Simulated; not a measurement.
# Ag3BiI4, r2SCAN: a self-consistent calculation at fixed positions

Program: an electronic-structure code (development build), plane waves with its own PAW datasets. The cell is a crystal's, with a point defect. It was generated, and needn't be a real material.

## Input

Lengths are in Å, energies in eV and positions fractional. Keys for the starting density, mixing and convergence are left out.

```yaml
crystal:
  lattice:
    - [7.164377, 4.119579, -0.032276]
    - [-2.394516, 4.130648, -0.004372]
    - [-0.022878, -0.021485, 7.892994]
  atoms:
    - { symbol: Ag, position: [0.150416, 0.441017, 0.011404] }
    - { symbol: Bi, position: [0.669272, 0.032501, 0.995224] }
    - { symbol: Ag, position: [0.331546, 0.011855, 0.473859] }
    - { symbol: Ag, position: [0.802048, 0.433697, 0.490811] }
    - { symbol: I, position: [0.149258, 0.430402, 0.380256] }
    - { symbol: I, position: [0.65981, 0.058147, 0.354729] }
    - { symbol: I, position: [0.337442, 0.993236, 0.879974] }
    - { symbol: I, position: [0.846074, 0.462368, 0.890634] }
kpoints:
  mp_grid: { grid: [2, 4, 3], shift: [0.0, 0.5, 0.0] }
magnetization:
  spin_polarized: false
scf:
  occupations: { method: cold, width: 0.0108 }
  lower_state_search: "off"
hamiltonian:
  pseudopotentials: { kind: paw }
  xc: r2scan
total_charge: -2
basis:
  ecutwfc: 500
```

## Result

- Free energy: -65316.6610 eV per cell, -8164.5826 eV per atom (its zero depends on the PAW datasets)
- Energy extrapolated to zero smearing: -65316.6610 eV per cell
- Valence electrons: 142
- k-points at the start of the run: 12
- Spin: not polarised

Electrons near each atom are the smooth valence density's integral over a sphere (radii in Å: Ag 1.40, Bi 1.40, I 1.40). The spheres may overlap, only waves up to 11 Å⁻¹ are summed, and the values aren't ionic charges.

| Atom | Electrons |
|---|---|
| Ag 1 | 18.05 |
| Bi 2 | 13.08 |
| Ag 3 | 18.05 |
| Ag 4 | 18.17 |
| I 5 | 15.19 |
| I 6 | 15.31 |
| I 7 | 15.18 |
| I 8 | 15.25 |

Long-wave Fourier components of the smooth valence density, as its integral over the cell times exp(-iG·r), in electrons:

| h k l | d, Å | Re | Im |
|---|---|---|---|
| 1 0 0 | 8.264 | 2.41 | -1.12 |
| 0 0 1 | 7.893 | -1.56 | -7.15 |
| 1 0 -1 | 5.730 | 6.15 | -3.48 |
| 1 0 1 | 5.686 | 5.74 | -2.57 |
| 0 1 0 | 4.774 | -1.62 | -28.9 |
| 1 -1 0 | 4.141 | -56.3 | -1.35 |
| 2 0 0 | 4.132 | -49.5 | -1.61 |
| 1 1 0 | 4.128 | -47.0 | -13.8 |
| 0 1 -1 | 4.088 | 2.50 | 5.30 |
| 0 1 1 | 4.082 | -10.7 | 3.43 |
| 0 0 2 | 3.946 | 54.4 | 53.5 |
| 2 0 -1 | 3.672 | 36.1 | -13.7 |
| 1 -1 -1 | 3.670 | -21.3 | 17.8 |
| 1 1 -1 | 3.666 | -31.2 | 11.5 |

This state isn't known to be the ground state.
